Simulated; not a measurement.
# P3CuHf2, HSE06: a self-consistent calculation at fixed positions

Program: an electronic-structure code (development build), plane waves with its own PAW datasets. The cell is a known structure type with other elements put in, then strained and with its atoms displaced. It was generated, and needn't be a real material.

## Input

Lengths are in Å, energies in eV and positions fractional. Keys for the starting density, mixing and convergence are left out.

```yaml
crystal:
  lattice:
    - [3.659059, -0.069796, -0.057135]
    - [-0.069796, 3.674953, 0.073746]
    - [-0.12522, 0.161625, 8.073654]
  atoms:
    - { symbol: P, position: [0.477888, 0.469113, 0.994536], spin: 0.0 }
    - { symbol: Cu, position: [0.998682, 0.993579, 0.003078], spin: 1.0 }
    - { symbol: Hf, position: [0.97909, 0.512596, 0.726546], spin: 0.0 }
    - { symbol: Hf, position: [0.500043, 0.046122, 0.244972], spin: 0.0 }
    - { symbol: P, position: [0.93084, 0.557728, 0.398823], spin: 0.0 }
    - { symbol: P, position: [0.452793, 0.027426, 0.603143], spin: 0.0 }
kpoints:
  mp_grid: { grid: [3, 3, 1], shift: [0, 0, 0] }
magnetization:
  spin_polarized: true
scf:
  occupations: { method: fermi_dirac }
hamiltonian:
  pseudopotentials: { kind: paw }
  xc: hse06
basis:
  ecutwfc: 420
```

## Result

The hybrid ran on the mesh above. Its free energy and density were then corrected to a 5×5×3 mesh, by adding the change that a PBE run showed between the two meshes.

- Free energy: -40339.4787 eV per cell, -6723.2465 eV per atom (its zero depends on the PAW datasets)
- Valence electrons: 86
- k-points at the start of the run: 5
- Spin: collinear, with every site's spin moment under 0.01 μB

Electrons near each atom are the smooth valence density's integral over a sphere (radii in Å: P 1.39, Cu 1.40, Hf 1.40). The spheres may overlap, only waves up to 11 Å⁻¹ are summed, and the values aren't ionic charges.

| Atom | Electrons |
|---|---|
| P 1 | 4.69 |
| Cu 2 | 18.69 |
| Hf 3 | 23.84 |
| Hf 4 | 23.90 |
| P 5 | 4.48 |
| P 6 | 4.49 |

Long-wave Fourier components of the smooth valence density, as its integral over the cell times exp(-iG·r), in electrons:

| h k l | d, Å | Re | Im |
|---|---|---|---|
| 0 0 1 | 8.066 | 12.7 | -0.42 |
| 0 0 2 | 4.033 | -19.0 | -7.68 |
| 0 1 0 | 3.671 | 12.6 | -3.43 |
| 1 0 0 | 3.656 | 12.9 | 2.65 |
| 0 1 1 | 3.392 | 10.3 | -34.6 |
| 1 0 -1 | 3.368 | 11.2 | -34.6 |
| 1 0 1 | 3.293 | 8.41 | 32.7 |
| 0 1 -1 | 3.293 | 22.2 | 32.9 |
| 0 1 2 | 2.769 | 11.9 | 4.20 |
| 1 0 -2 | 2.750 | 13.8 | -0.31 |
| 0 0 3 | 2.689 | 21.6 | 0.75 |
| 1 0 2 | 2.669 | 13.0 | -3.94 |
| 0 1 -2 | 2.663 | 13.0 | 3.00 |
| 1 -1 0 | 2.640 | -17.6 | -9.82 |

This state isn't known to be the ground state.
